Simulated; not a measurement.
# Dy4As4Se4, a composed functional: a self-consistent calculation at fixed positions

Program: an electronic-structure code (development build), plane waves with its own PAW datasets. The cell is a known structure type with other elements put in, at an estimated volume. It was generated, and needn't be a real material.

## Input

Lengths are in Å, energies in eV and positions fractional. Keys for the starting density, mixing and convergence are left out.

```yaml
crystal:
  lattice:
    - [7.180684, 0.0, 0.0]
    - [0.0, 3.85577, 0.0]
    - [0.0, 0.0, 9.416486]
  atoms:
    - { symbol: Dy, position: [0.22995, 0.25, 0.34109] }
    - { symbol: Dy, position: [0.27005, 0.75, 0.84109] }
    - { symbol: Dy, position: [0.72995, 0.25, 0.15891] }
    - { symbol: Dy, position: [0.77005, 0.75, 0.65891] }
    - { symbol: As, position: [0.09664, 0.25, 0.03949] }
    - { symbol: As, position: [0.40336, 0.75, 0.53949] }
    - { symbol: As, position: [0.59664, 0.25, 0.46051] }
    - { symbol: As, position: [0.90336, 0.75, 0.96051] }
    - { symbol: Se, position: [0.08512, 0.25, 0.64832] }
    - { symbol: Se, position: [0.41488, 0.75, 0.14832] }
    - { symbol: Se, position: [0.58512, 0.25, 0.85168] }
    - { symbol: Se, position: [0.91488, 0.75, 0.35168] }
kpoints:
  mp_grid: { grid: [3, 5, 2], shift: [0.0, 0.0, 0.0] }
magnetization:
  spin_polarized: false
scf:
  occupations: { method: fermi_dirac }
  lower_state_search: "off"
hamiltonian:
  pseudopotentials: { kind: paw }
  xc: { exchange: { slater: 0.79, rpbe: 0.21 }, correlation: lda }
basis:
  ecutwfc: 420
```

## Result

- Free energy: -82660.8519 eV per cell, -6888.4043 eV per atom (its zero depends on the PAW datasets)
- Energy extrapolated to zero smearing: -82659.3544 eV per cell
- Valence electrons: 204
- k-points at the start of the run: 12
- Spin: not polarised

Electrons near each atom are the smooth valence density's integral over a sphere (radii in Å: Dy 1.40, As 1.40, Se 1.40). The spheres may overlap, only waves up to 11 Å⁻¹ are summed, and the values aren't ionic charges.

| Atom | Electrons |
|---|---|
| Dy 1 | 17.93 |
| Dy 2 | 17.93 |
| Dy 3 | 17.93 |
| Dy 4 | 17.93 |
| As 5 | 14.20 |
| As 6 | 14.20 |
| As 7 | 14.20 |
| As 8 | 14.20 |
| Se 9 | 15.06 |
| Se 10 | 15.06 |
| Se 11 | 15.06 |
| Se 12 | 15.06 |

Long-wave Fourier components of the smooth valence density, as its integral over the cell times exp(-iG·r), in electrons:

| h k l | d, Å | Re | Im |
|---|---|---|---|
| 1 0 1 | 5.710 | 8.17 | 0.00 |
| 1 0 -1 | 5.710 | 8.17 | 0.00 |
| 0 0 2 | 4.708 | 1.69 | 0.00 |
| 1 0 2 | 3.937 | 16.5 | 0.00 |
| 1 0 -2 | 3.937 | -16.5 | 0.00 |
| 2 0 0 | 3.590 | -16.0 | 0.00 |
| 0 1 1 | 3.568 | -19.7 | 0.00 |
| 0 1 -1 | 3.568 | 19.7 | 0.00 |
| 2 0 1 | 3.355 | 11.7 | 0.00 |
| 2 0 -1 | 3.355 | -11.7 | 0.00 |
| 1 1 1 | 3.195 | 18.9 | 0.00 |
| 1 1 -1 | 3.195 | 18.9 | 0.00 |
| 1 -1 1 | 3.195 | -18.9 | 0.00 |
| 1 -1 -1 | 3.195 | -18.9 | 0.00 |

This state isn't known to be the ground state.
